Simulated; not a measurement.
# F6CdTi, PBE with spin-orbit coupling: a self-consistent calculation at fixed positions

Program: an electronic-structure code (development build), plane waves with its own PAW datasets. The cell is strained, with displaced atoms. It was generated, and needn't be a real material.

## Input

Lengths are in Å, energies in eV and positions fractional. Keys for the starting density, mixing and convergence are left out.

```yaml
crystal:
  lattice:
    - [5.58353, 0.059492, -0.054531]
    - [-2.740244, 4.705677, -0.084899]
    - [-2.822713, 1.434435, 4.666816]
  atoms:
    - { symbol: F, position: [0.415369, 0.934263, 0.261003] }
    - { symbol: F, position: [0.035044, 0.212148, 0.187633] }
    - { symbol: F, position: [0.798724, 0.614, 0.234976] }
    - { symbol: F, position: [0.640882, 0.058593, 0.837577] }
    - { symbol: F, position: [0.975309, 0.802872, 0.808339] }
    - { symbol: F, position: [0.224354, 0.381178, 0.804675] }
    - { symbol: Cd, position: [0.975378, 0.011703, 0.939853] }
    - { symbol: Ti, position: [0.488673, 0.505818, 0.487673] }
kpoints:
  mp_grid: { grid: [4, 4, 4], shift: [0.0, 0.0, 0.5] }
magnetization:
  noncollinear: true
  spin_orbit: true
scf:
  occupations: { method: fermi_dirac, width: 0.0277 }
hamiltonian:
  pseudopotentials: { kind: paw_fr }
  xc: pbe
basis:
  ecutwfc: 420
```

## Result

- Free energy: -15599.7263 eV per cell, -1949.9658 eV per atom (its zero depends on the PAW datasets)
- Energy extrapolated to zero smearing: -15599.7230 eV per cell
- Valence electrons: 74
- k-points at the start of the run: 32
- Spin: spinor wavefunctions, with every site's spin moment under 0.01 μB

Electrons near each atom are the smooth valence density's integral over a sphere (radii in Å: F 0.96, Cd 1.40, Ti 1.40). The spheres may overlap, only waves up to 11 Å⁻¹ are summed, and the values aren't ionic charges.

| Atom | Electrons |
|---|---|
| F 1 | 6.59 |
| F 2 | 6.66 |
| F 3 | 6.60 |
| F 4 | 6.79 |
| F 5 | 6.97 |
| F 6 | 6.71 |
| Cd 7 | 20.96 |
| Ti 8 | 9.97 |

Long-wave Fourier components of the smooth valence density, as the integral over the cell of the density times exp(-iG·r), in electrons:

| h k l | d, Å | Re | Im |
|---|---|---|---|
| 0 0 1 | 4.672 | 16.7 | 4.08 |
| 0 1 0 | 4.548 | 13.2 | -0.89 |
| 1 0 0 | 4.527 | 13.1 | 2.94 |
| 1 -1 -1 | 4.500 | 12.1 | -2.10 |
| 1 0 -1 | 4.069 | 24.5 | -3.61 |
| 1 -1 0 | 3.954 | 23.2 | 6.27 |
| 0 1 1 | 3.837 | 25.9 | 2.54 |
| 0 1 -1 | 2.882 | 19.0 | -8.93 |
| 1 -1 -2 | 2.813 | 16.7 | -2.58 |
| 2 -1 -1 | 2.791 | 6.21 | 1.37 |
| 1 0 1 | 2.787 | 22.3 | 9.35 |
| 1 1 0 | 2.771 | 7.03 | 2.43 |
| 1 -2 -1 | 2.722 | 1.01 | -1.33 |
| 1 0 -2 | 2.472 | 0.39 | -2.76 |

A later search on this cell and these settings reached a state 17 meV per atom lower, so the state above isn't the ground state.
